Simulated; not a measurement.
# Eu2As2Mn2F2Ho4Se4, PBEsol: a self-consistent calculation at fixed positions

Program: an electronic-structure code (development build), plane waves with its own PAW datasets. The cell is a stack of two films. It was generated, and needn't be a real material.

## Input

Lengths are in Å, energies in eV and positions fractional. Keys for the starting density, mixing and convergence are left out.

```yaml
crystal:
  lattice:
    - [4.061462, 0.001827, -0.033403]
    - [0.001827, 4.131573, -0.01117]
    - [-0.172542, -0.057698, 21.207756]
  atoms:
    - { symbol: Eu, position: [0.636771, 0.848379, 0.042093] }
    - { symbol: Eu, position: [0.154474, 0.345046, 0.174028] }
    - { symbol: As, position: [0.17209, 0.356553, 0.402956] }
    - { symbol: As, position: [0.662098, 0.855103, 0.256703] }
    - { symbol: Mn, position: [0.167988, 0.853838, 0.326877] }
    - { symbol: Mn, position: [0.65663, 0.328621, 0.333442] }
    - { symbol: F, position: [0.664025, 0.356775, 0.10492] }
    - { symbol: F, position: [0.184961, 0.777565, 0.108256] }
    - { symbol: Ho, position: [0.902319, 0.983533, 0.520989] }
    - { symbol: Ho, position: [0.372723, 0.469917, 0.657286] }
    - { symbol: Ho, position: [0.877015, 0.975906, 0.791056] }
    - { symbol: Ho, position: [0.39437, 0.437191, 0.923364] }
    - { symbol: Se, position: [0.391423, 0.463703, 0.520719] }
    - { symbol: Se, position: [0.886714, 0.930772, 0.659986] }
    - { symbol: Se, position: [0.39069, 0.454501, 0.783227] }
    - { symbol: Se, position: [0.87602, 0.922336, 0.917613] }
kpoints:
  mp_grid: { grid: [5, 4, 1], shift: [0.5, 0.0, 0.5] }
magnetization:
  spin_polarized: false
scf:
  occupations: { method: fermi_dirac }
  lower_state_search: "off"
hamiltonian:
  pseudopotentials: { kind: paw }
  xc: pbesol
basis:
  ecutwfc: 420
```

## Result

- Free energy: -102819.4890 eV per cell, -6426.2181 eV per atom (its zero depends on the PAW datasets)
- Energy extrapolated to zero smearing: -102817.1719 eV per cell
- Valence electrons: 256
- k-points at the start of the run: 11
- Spin: not polarised

Electrons near each atom are the smooth valence density's integral over a sphere (radii in Å: Eu 1.40, As 1.40, Mn 1.40, F 0.96, Ho 1.40, Se 1.40). The spheres may overlap, only waves up to 11 Å⁻¹ are summed, and the values aren't ionic charges.

| Atom | Electrons |
|---|---|
| Eu 1 | 14.81 |
| Eu 2 | 14.70 |
| As 3 | 14.09 |
| As 4 | 14.10 |
| Mn 5 | 14.32 |
| Mn 6 | 14.32 |
| F 7 | 6.70 |
| F 8 | 6.71 |
| Ho 9 | 18.94 |
| Ho 10 | 19.05 |
| Ho 11 | 19.05 |
| Ho 12 | 19.01 |
| Se 13 | 15.16 |
| Se 14 | 15.20 |
| Se 15 | 15.21 |
| Se 16 | 15.22 |

Long-wave Fourier components of the smooth valence density, as its integral over the cell times exp(-iG·r), in electrons:

| h k l | d, Å | Re | Im |
|---|---|---|---|
| 0 0 1 | 21.205 | -7.87 | 11.3 |
| 0 0 2 | 10.603 | -9.67 | 9.16 |
| 0 0 3 | 7.069 | 6.02 | 7.67 |
| 0 0 4 | 5.301 | -5.70 | -11.2 |
| 0 0 5 | 4.241 | -32.5 | 25.0 |
| 0 1 0 | 4.131 | -1.66 | -0.08 |
| 1 0 0 | 4.061 | -3.50 | -1.71 |
| 0 1 -1 | 4.059 | 6.61 | 13.1 |
| 0 1 1 | 4.051 | 0.86 | 13.9 |
| 1 0 -1 | 4.001 | -9.72 | 13.5 |
| 1 0 1 | 3.977 | -16.9 | 12.2 |
| 0 1 -2 | 3.857 | -11.8 | -2.99 |
| 0 1 2 | 3.843 | 6.53 | 2.75 |
| 1 0 -2 | 3.813 | -3.36 | -2.90 |

This state isn't known to be the ground state.
